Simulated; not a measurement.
# LuOsSi, a composed functional: a self-consistent calculation at fixed positions

Program: an electronic-structure code (development build), plane waves with its own PAW datasets. The system is an isolated atom, molecule or cluster in a periodic box.

## Input

Lengths are in Å, energies in eV and positions fractional. Keys for the starting density, mixing and convergence are left out.

```yaml
crystal:
  lattice:
    - [8.679165, 0.0, 0.0]
    - [0.0, 10.188699, 0.0]
    - [0.0, 0.0, 9.205477]
  atoms:
    - { symbol: Lu, position: [0.412211258, 0.648861011, 0.388643565] }
    - { symbol: Os, position: [0.510972273, 0.351138989, 0.409872138], spin: 2 }
    - { symbol: Si, position: [0.587788742, 0.46955169, 0.611356435] }
kpoints:
  mp_grid: { grid: [1, 1, 1], shift: [0.0, 0.0, 0.0] }
magnetization:
  spin_polarized: true
scf:
  occupations: { method: fermi_dirac }
hamiltonian:
  pseudopotentials: { kind: paw }
  xc: { exchange: r2scan, correlation: pbe }
basis:
  ecutwfc: 500
```

## Result

- Free energy: -26765.6016 eV per cell, -8921.8672 eV per atom (its zero depends on the PAW datasets)
- Energy extrapolated to zero smearing: -26765.6004 eV per cell
- Valence electrons: 45
- k-points at the start of the run: 1
- Spin: collinear
- Total spin moment of the cell: about 1.0 μB

Electrons near each atom are the smooth valence density's integral over a sphere (radii in Å: Lu 1.40, Os 1.40, Si 1.40). The spheres may overlap, only waves up to 11 Å⁻¹ are summed, and the values aren't ionic charges. The spin moments are the program's own, from other spheres that don't overlap.

| Atom | Electrons | Spin moment, μB |
|---|---|---|
| Lu 1 | 22.54 | -0.16 |
| Os 2 | 14.51 | 1.35 |
| Si 3 | 3.06 | -0.20 |

Long-wave Fourier components of the smooth valence density, as its integral over the cell times exp(-iG·r), in electrons:

| h k l | d, Å | Re | Im |
|---|---|---|---|
| 0 1 0 | 10.189 | -26.8 | 6.14 |
| 0 0 1 | 9.206 | -33.4 | -20.8 |
| 1 0 0 | 8.679 | -37.7 | -9.30 |
| 0 1 1 | 6.830 | 25.9 | 7.58 |
| 0 1 -1 | 6.830 | 13.9 | -14.9 |
| 1 1 0 | 6.607 | 33.0 | 1.26 |
| 1 -1 0 | 6.607 | 12.0 | 8.40 |
| 1 0 1 | 6.315 | 20.3 | 24.7 |
| 1 0 -1 | 6.315 | 36.2 | -11.1 |
| 1 1 1 | 5.368 | -23.7 | -17.6 |
| 1 1 -1 | 5.368 | -25.3 | 14.1 |
| 1 -1 1 | 5.368 | -0.05 | -9.34 |
| 1 -1 -1 | 5.368 | -18.1 | -1.72 |
| 0 2 0 | 5.094 | -7.38 | -6.81 |

This state isn't known to be the ground state.
